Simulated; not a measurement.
# Bi2GdIO4, PBEsol: a self-consistent calculation at fixed positions

Program: an electronic-structure code (development build), plane waves with its own PAW datasets. The cell is a known structure type with other elements put in, at an estimated volume. It was generated, and needn't be a real material.

## Input

Lengths are in Å, energies in eV and positions fractional. Keys for the starting density, mixing and convergence are left out.

```yaml
crystal:
  lattice:
    - [3.934749, 0.0, 0.0]
    - [0.0, 3.934749, 0.0]
    - [0.0, 0.0, 9.55068]
  atoms:
    - { symbol: Bi, position: [0.5, 0.5, 0.7374] }
    - { symbol: Bi, position: [0.5, 0.5, 0.2626] }
    - { symbol: Gd, position: [0.0, 0.0, 0.0] }
    - { symbol: I, position: [0.0, 0.0, 0.5] }
    - { symbol: O, position: [0.5, 0.0, 0.852] }
    - { symbol: O, position: [0.0, 0.5, 0.852] }
    - { symbol: O, position: [0.5, 0.0, 0.148] }
    - { symbol: O, position: [0.0, 0.5, 0.148] }
kpoints:
  mp_grid: { grid: [5, 5, 2], shift: [0.0, 0.0, 0.5] }
magnetization:
  spin_polarized: true
  magnetic_field: -7.12
scf:
  occupations: { method: fermi_dirac }
hamiltonian:
  pseudopotentials: { kind: paw }
  xc: pbesol
basis:
  ecutwfc: 420
```

## Result

- Free energy: -43393.0505 eV per cell, -5424.1313 eV per atom (its zero depends on the PAW datasets)
- Energy extrapolated to zero smearing: -43393.0504 eV per cell
- Valence electrons: 89
- k-points at the start of the run: 25 (the crystal's symmetry wasn't imposed)
- Spin: collinear
- Total spin moment of the cell: about -7.0 μB

Electrons near each atom are the smooth valence density's integral over a sphere (radii in Å: Bi 1.40, Gd 1.40, I 1.40, O 0.95). The spheres may overlap, only waves up to 11 Å⁻¹ are summed, and the values aren't ionic charges. The spin moments are the program's own, from other spheres that don't overlap.

| Atom | Electrons | Spin moment, μB |
|---|---|---|
| Bi 1 | 12.71 | 0.00 |
| Bi 2 | 12.71 | 0.00 |
| Gd 3 | 15.73 | -6.83 |
| I 4 | 15.11 | 0.00 |
| O 5 | 5.66 | -0.01 |
| O 6 | 5.66 | -0.01 |
| O 7 | 5.66 | -0.01 |
| O 8 | 5.66 | -0.01 |

Long-wave Fourier components of the smooth valence density, as its integral over the cell times exp(-iG·r), in electrons:

| h k l | d, Å | Re | Im |
|---|---|---|---|
| 0 0 1 | 9.551 | 12.6 | 0.00 |
| 0 0 2 | 4.775 | -0.64 | 0.00 |
| 0 1 0 | 3.935 | 5.31 | 0.00 |
| 1 0 0 | 3.935 | 5.31 | 0.00 |
| 0 1 1 | 3.638 | 1.93 | 0.00 |
| 0 1 -1 | 3.638 | 1.93 | 0.00 |
| 1 0 1 | 3.638 | 1.93 | 0.00 |
| 1 0 -1 | 3.638 | 1.93 | 0.00 |
| 0 0 3 | 3.184 | -13.3 | 0.00 |
| 0 1 2 | 3.037 | 36.4 | 0.00 |
| 0 1 -2 | 3.037 | 36.4 | 0.00 |
| 1 0 2 | 3.037 | 36.4 | 0.00 |
| 1 0 -2 | 3.037 | 36.4 | 0.00 |
| 1 1 0 | 2.782 | 16.4 | 0.00 |

This state isn't known to be the ground state.
